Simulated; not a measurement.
# P2O10, revPBE: a self-consistent calculation at fixed positions

Program: an electronic-structure code (development build), plane waves with its own PAW datasets. The cell is a known structure type with other elements put in, then strained and with its atoms displaced. It was generated, and needn't be a real material.

## Input

Lengths are in Å, energies in eV and positions fractional. Keys for the starting density, mixing and convergence are left out.

```yaml
crystal:
  lattice:
    - [2.390344, 3.532526, 0.018555]
    - [2.470906, -3.586787, -0.019537]
    - [0.001286, -0.033627, -6.273948]
  atoms:
    - { symbol: P, position: [0.36172, 0.63944, 0.751952] }
    - { symbol: P, position: [0.643282, 0.356577, 0.246799] }
    - { symbol: O, position: [0.996212, 0.998227, 0.000824] }
    - { symbol: O, position: [0.001742, 0.999882, 0.499455] }
    - { symbol: O, position: [0.708307, 0.766823, 0.749207] }
    - { symbol: O, position: [0.299488, 0.232482, 0.251922] }
    - { symbol: O, position: [0.76995, 0.70713, 0.250979] }
    - { symbol: O, position: [0.235301, 0.294942, 0.750226] }
    - { symbol: O, position: [0.248537, 0.751539, 0.930048] }
    - { symbol: O, position: [0.754747, 0.247886, 0.426854] }
    - { symbol: O, position: [0.75057, 0.249145, 0.070629] }
    - { symbol: O, position: [0.244998, 0.753314, 0.570516] }
kpoints:
  mp_grid: { grid: [5, 5, 3], shift: [0.0, 0.0, 0.5] }
magnetization:
  spin_polarized: false
scf:
  occupations: { method: fermi_dirac }
  lower_state_search: "off"
hamiltonian:
  pseudopotentials: { kind: paw }
  xc: revpbe
basis:
  ecutwfc: 420
```

## Result

- Free energy: -7171.4457 eV per cell, -597.6205 eV per atom (its zero depends on the PAW datasets)
- Energy extrapolated to zero smearing: -7171.3493 eV per cell
- Valence electrons: 70
- k-points at the start of the run: 38
- Spin: not polarised

Electrons near each atom are the smooth valence density's integral over a sphere (radii in Å: P 1.39, O 0.95). The spheres may overlap, only waves up to 11 Å⁻¹ are summed, and the values aren't ionic charges.

| Atom | Electrons |
|---|---|
| P 1 | 13.25 |
| P 2 | 13.55 |
| O 3 | 5.10 |
| O 4 | 5.12 |
| O 5 | 5.93 |
| O 6 | 5.95 |
| O 7 | 5.86 |
| O 8 | 5.90 |
| O 9 | 5.95 |
| O 10 | 5.97 |
| O 11 | 6.00 |
| O 12 | 5.93 |

Long-wave Fourier components of the smooth valence density, as its integral over the cell times exp(-iG·r), in electrons:

| h k l | d, Å | Re | Im |
|---|---|---|---|
| 0 0 1 | 6.274 | 0.05 | -0.15 |
| 0 1 0 | 4.056 | 4.88 | 0.00 |
| 1 0 0 | 3.972 | 4.88 | 0.16 |
| 1 -1 0 | 3.559 | 6.53 | -0.39 |
| 0 1 1 | 3.416 | -11.8 | -0.13 |
| 0 1 -1 | 3.397 | 11.5 | 0.15 |
| 1 0 -1 | 3.365 | -11.8 | 0.18 |
| 1 0 1 | 3.348 | 11.3 | 0.18 |
| 0 0 2 | 3.137 | -1.96 | 0.16 |
| 1 -1 -1 | 3.110 | 9.88 | -0.18 |
| 1 -1 1 | 3.081 | -10.1 | 0.40 |
| 0 1 2 | 2.489 | 9.97 | 0.15 |
| 0 1 -2 | 2.474 | 9.67 | 0.20 |
| 1 0 -2 | 2.469 | 9.85 | -0.11 |

This state isn't known to be the ground state.
